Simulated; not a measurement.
# B4Sn10Rh12, r2SCAN: a self-consistent calculation at fixed positions

Program: an electronic-structure code (development build), plane waves with its own PAW datasets. The cell is a slab in vacuum. It was generated, and needn't be a real material.

## Input

Lengths are in Å, energies in eV and positions fractional. Keys for the starting density, mixing and convergence are left out.

```yaml
crystal:
  lattice:
    - [8.458479, 0.0, 0.0]
    - [1.294844, -8.218728, 0.0]
    - [0.0, 0.0, 22.38184472]
  atoms:
    - { symbol: B, position: [0.302192, 0.342772, 0.48311608] }
    - { symbol: B, position: [0.66038, 0.699627, 0.61339758] }
    - { symbol: Sn, position: [0.323774, 0.764308, 0.49292096] }
    - { symbol: Sn, position: [0.695755, 0.156641, 0.61879495] }
    - { symbol: Sn, position: [0.642243, 0.653442, 0.38546391] }
    - { symbol: Sn, position: [0.011443, 0.033935, 0.52200899] }
    - { symbol: Sn, position: [0.739346, 0.353749, 0.49169383] }
    - { symbol: Sn, position: [0.096861, 0.733471, 0.62022791] }
    - { symbol: B, position: [0.122467, 0.112713, 0.41763585] }
    - { symbol: B, position: [0.484903, 0.519577, 0.54207259] }
    - { symbol: Sn, position: [0.626766, 0.988616, 0.48338909] }
    - { symbol: Sn, position: [0.996056, 0.383582, 0.61047448] }
    - { symbol: Sn, position: [0.96207, 0.660538, 0.4831125] }
    - { symbol: Sn, position: [0.339384, 0.039012, 0.61057883] }
    - { symbol: Rh, position: [0.282831, 0.27968, 0.37977209] }
    - { symbol: Rh, position: [0.632493, 0.674732, 0.51300099] }
    - { symbol: Rh, position: [0.86205, 0.129971, 0.41398519] }
    - { symbol: Rh, position: [0.225868, 0.514387, 0.54252356] }
    - { symbol: Rh, position: [0.300411, 0.074574, 0.48245999] }
    - { symbol: Rh, position: [0.6594, 0.455979, 0.61007426] }
    - { symbol: Rh, position: [0.447557, 0.473726, 0.44678892] }
    - { symbol: Rh, position: [0.825413, 0.865016, 0.57389003] }
    - { symbol: Rh, position: [0.049158, 0.318043, 0.48470055] }
    - { symbol: Rh, position: [0.409299, 0.712615, 0.61310098] }
    - { symbol: Rh, position: [0.11456, 0.893178, 0.41870146] }
    - { symbol: Rh, position: [0.473994, 0.272938, 0.54837904] }
kpoints:
  mp_grid: { grid: [2, 3, 1], shift: [0.0, 0.0, 0.0] }
magnetization:
  spin_polarized: false
scf:
  occupations: { method: fermi_dirac }
  lower_state_search: "off"
hamiltonian:
  pseudopotentials: { kind: paw }
  xc: r2scan
efield:
  axis: 3
  dipole_correction: true
  amplitude: -0.14
basis:
  ecutwfc: 500
```

## Result

- Free energy: -137989.8801 eV per cell, -5307.3031 eV per atom (its zero depends on the PAW datasets)
- Energy extrapolated to zero smearing: -137989.6302 eV per cell
- Valence electrons: 356
- k-points at the start of the run: 4
- Spin: not polarised

Electrons near each atom are the smooth valence density's integral over a sphere (radii in Å: B 1.15, Sn 1.40, Rh 1.40). The spheres may overlap, only waves up to 11 Å⁻¹ are summed, and the values aren't ionic charges.

| Atom | Electrons |
|---|---|
| B 1 | 3.38 |
| B 2 | 2.73 |
| Sn 3 | 12.54 |
| Sn 4 | 12.38 |
| Sn 5 | 12.04 |
| Sn 6 | 12.44 |
| Sn 7 | 12.40 |
| Sn 8 | 12.30 |
| B 9 | 3.31 |
| B 10 | 3.29 |
| Sn 11 | 12.23 |
| Sn 12 | 12.11 |
| Sn 13 | 12.24 |
| Sn 14 | 12.13 |
| Rh 15 | 16.00 |
| Rh 16 | 16.64 |
| Rh 17 | 16.20 |
| Rh 18 | 16.73 |
| Rh 19 | 16.61 |
| Rh 20 | 16.60 |
| Rh 21 | 16.58 |
| Rh 22 | 16.44 |
| Rh 23 | 16.52 |
| Rh 24 | 16.40 |
| Rh 25 | 16.58 |
| Rh 26 | 16.72 |

Long-wave Fourier components of the smooth valence density, as its integral over the cell times exp(-iG·r), in electrons:

| h k l | d, Å | Re | Im |
|---|---|---|---|
| 0 0 1 | 22.382 | -312 | 28.8 |
| 0 0 2 | 11.191 | 202 | -40.4 |
| 1 0 0 | 8.355 | -13.8 | -12.2 |
| 0 1 0 | 8.219 | -11.3 | -7.20 |
| 1 0 1 | 7.828 | 1.32 | 3.14 |
| 1 0 -1 | 7.828 | 20.5 | 19.6 |
| 0 1 1 | 7.715 | -3.38 | -1.73 |
| 0 1 -1 | 7.715 | 21.9 | 15.1 |
| 0 0 3 | 7.461 | -78.9 | 28.8 |
| 1 0 2 | 6.695 | 10.7 | 4.95 |
| 1 0 -2 | 6.695 | -19.2 | -24.0 |
| 0 1 2 | 6.624 | 14.4 | 9.40 |
| 0 1 -2 | 6.624 | -23.7 | -20.1 |
| 1 1 0 | 6.376 | 24.9 | -9.77 |

This state isn't known to be the ground state.
